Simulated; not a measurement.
# CoLa2In8, PBE: a self-consistent calculation at fixed positions

Program: an electronic-structure code (development build), plane waves with its own PAW datasets. The cell is a known structure type with other elements put in, then strained and with its atoms displaced. It was generated, and needn't be a real material.

## Input

Lengths are in Å, energies in eV and positions fractional. Keys for the starting density, mixing and convergence are left out.

```yaml
crystal:
  lattice:
    - [4.695558, -0.051052, 0.059411]
    - [-0.051052, 4.853369, 0.106859]
    - [0.155434, 0.279568, 11.819778]
  atoms:
    - { symbol: Co, position: [0.018559, 0.00212, 0.493695] }
    - { symbol: La, position: [0.005754, 0.996538, 0.799856] }
    - { symbol: La, position: [0.993816, 0.003778, 0.201396] }
    - { symbol: In, position: [0.513888, 0.007109, 0.990743] }
    - { symbol: In, position: [0.978772, 0.490537, 0.003564] }
    - { symbol: In, position: [0.973417, 0.495044, 0.616842] }
    - { symbol: In, position: [0.49752, 0.998171, 0.611725] }
    - { symbol: In, position: [0.008845, 0.474845, 0.381505] }
    - { symbol: In, position: [0.498165, 0.992589, 0.380467] }
    - { symbol: In, position: [0.511791, 0.489169, 0.805604] }
    - { symbol: In, position: [0.499526, 0.507288, 0.202591] }
kpoints:
  mp_grid: { grid: [4, 4, 2], shift: [0.0, 0.5, 0.0] }
magnetization:
  spin_polarized: false
scf:
  occupations: { method: fermi_dirac }
  lower_state_search: "off"
hamiltonian:
  pseudopotentials: { kind: paw }
  xc: pbe
basis:
  ecutwfc: 420
```

## Result

- Free energy: -62412.4461 eV per cell, -5673.8587 eV per atom (its zero depends on the PAW datasets)
- Energy extrapolated to zero smearing: -62412.3579 eV per cell
- Valence electrons: 143
- k-points at the start of the run: 16
- Spin: not polarised

Electrons near each atom are the smooth valence density's integral over a sphere (radii in Å: Co 1.39, La 1.40, In 1.40). The spheres may overlap, only waves up to 11 Å⁻¹ are summed, and the values aren't ionic charges.

| Atom | Electrons |
|---|---|
| Co 1 | 16.58 |
| La 2 | 8.31 |
| La 3 | 8.30 |
| In 4 | 11.46 |
| In 5 | 11.45 |
| In 6 | 11.50 |
| In 7 | 11.55 |
| In 8 | 11.56 |
| In 9 | 11.60 |
| In 10 | 11.47 |
| In 11 | 11.48 |

Long-wave Fourier components of the smooth valence density, as its integral over the cell times exp(-iG·r), in electrons:

| h k l | d, Å | Re | Im |
|---|---|---|---|
| 0 0 1 | 11.808 | -14.6 | -1.00 |
| 0 0 2 | 5.904 | 11.2 | 3.19 |
| 0 1 0 | 4.849 | 9.13 | -2.85 |
| 1 0 0 | 4.694 | 8.45 | 2.06 |
| 0 1 1 | 4.560 | -17.2 | 0.02 |
| 0 1 -1 | 4.414 | -17.4 | 0.03 |
| 1 0 1 | 4.402 | -18.4 | 2.52 |
| 1 0 -1 | 4.322 | -14.8 | 4.48 |
| 0 0 3 | 3.936 | 1.33 | 1.52 |
| 0 1 2 | 3.835 | 21.0 | 1.03 |
| 1 0 2 | 3.722 | 20.4 | -1.05 |
| 0 1 -2 | 3.665 | 18.2 | -3.12 |
| 1 0 -2 | 3.627 | 16.8 | 0.80 |
| 1 -1 0 | 3.410 | -10.3 | -1.48 |

This state isn't known to be the ground state.
